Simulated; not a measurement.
# TlAlF4, BLYP: a self-consistent calculation at fixed positions

Program: an electronic-structure code (development build), plane waves with its own PAW datasets. The cell is strained, with displaced atoms. It was generated, and needn't be a real material.

## Input

Lengths are in Å, energies in eV and positions fractional. Keys for the starting density, mixing and convergence are left out.

```yaml
crystal:
  lattice:
    - [3.673532, 0.006165, -0.015222]
    - [0.006165, 3.687565, -0.003693]
    - [-0.026785, -0.006497, 6.469159]
  atoms:
    - { symbol: Tl, position: [0.475473, 0.517954, 0.496512] }
    - { symbol: Al, position: [0.017682, 0.01554, 0.003031] }
    - { symbol: F, position: [0.562798, 0.013897, 0.978571] }
    - { symbol: F, position: [0.031321, 0.498492, 0.987837] }
    - { symbol: F, position: [0.9555, 0.011192, 0.26236] }
    - { symbol: F, position: [0.001281, 0.980713, 0.719834] }
kpoints:
  mp_grid: { grid: [5, 5, 3], shift: [0.0, 0.0, 0.0] }
magnetization:
  spin_polarized: false
scf:
  occupations: { method: fermi_dirac }
  lower_state_search: "off"
hamiltonian:
  pseudopotentials: { kind: paw }
  xc: blyp
basis:
  ecutwfc: 420
```

## Result

- Free energy: -15262.8149 eV per cell, -2543.8025 eV per atom (its zero depends on the PAW datasets)
- Energy extrapolated to zero smearing: -15262.8149 eV per cell
- Valence electrons: 44
- k-points at the start of the run: 38
- Spin: not polarised

Electrons near each atom are the smooth valence density's integral over a sphere (radii in Å: Tl 1.40, Al 1.40, F 0.96). The spheres may overlap, only waves up to 11 Å⁻¹ are summed, and the values aren't ionic charges.

| Atom | Electrons |
|---|---|
| Tl 1 | 11.09 |
| Al 2 | 4.90 |
| F 3 | 6.84 |
| F 4 | 6.81 |
| F 5 | 6.78 |
| F 6 | 6.74 |

Long-wave Fourier components of the smooth valence density, as its integral over the cell times exp(-iG·r), in electrons:

| h k l | d, Å | Re | Im |
|---|---|---|---|
| 0 0 1 | 6.469 | 2.47 | 1.07 |
| 0 1 0 | 3.688 | 4.54 | 0.56 |
| 1 0 0 | 3.673 | 4.79 | 1.45 |
| 0 0 2 | 3.235 | 8.09 | 1.47 |
| 0 1 -1 | 3.206 | 7.24 | -1.91 |
| 1 0 -1 | 3.206 | 5.23 | 2.08 |
| 0 1 1 | 3.201 | 5.23 | -1.15 |
| 1 0 1 | 3.183 | 7.96 | 2.08 |
| 1 1 0 | 2.607 | 6.60 | 5.16 |
| 1 -1 0 | 2.598 | 5.84 | 5.25 |
| 1 0 -2 | 2.438 | -13.4 | 0.60 |
| 0 1 -2 | 2.434 | -15.0 | 0.67 |
| 0 1 2 | 2.429 | -14.2 | -0.84 |
| 1 1 -1 | 2.424 | -15.5 | 3.79 |

This state isn't known to be the ground state.
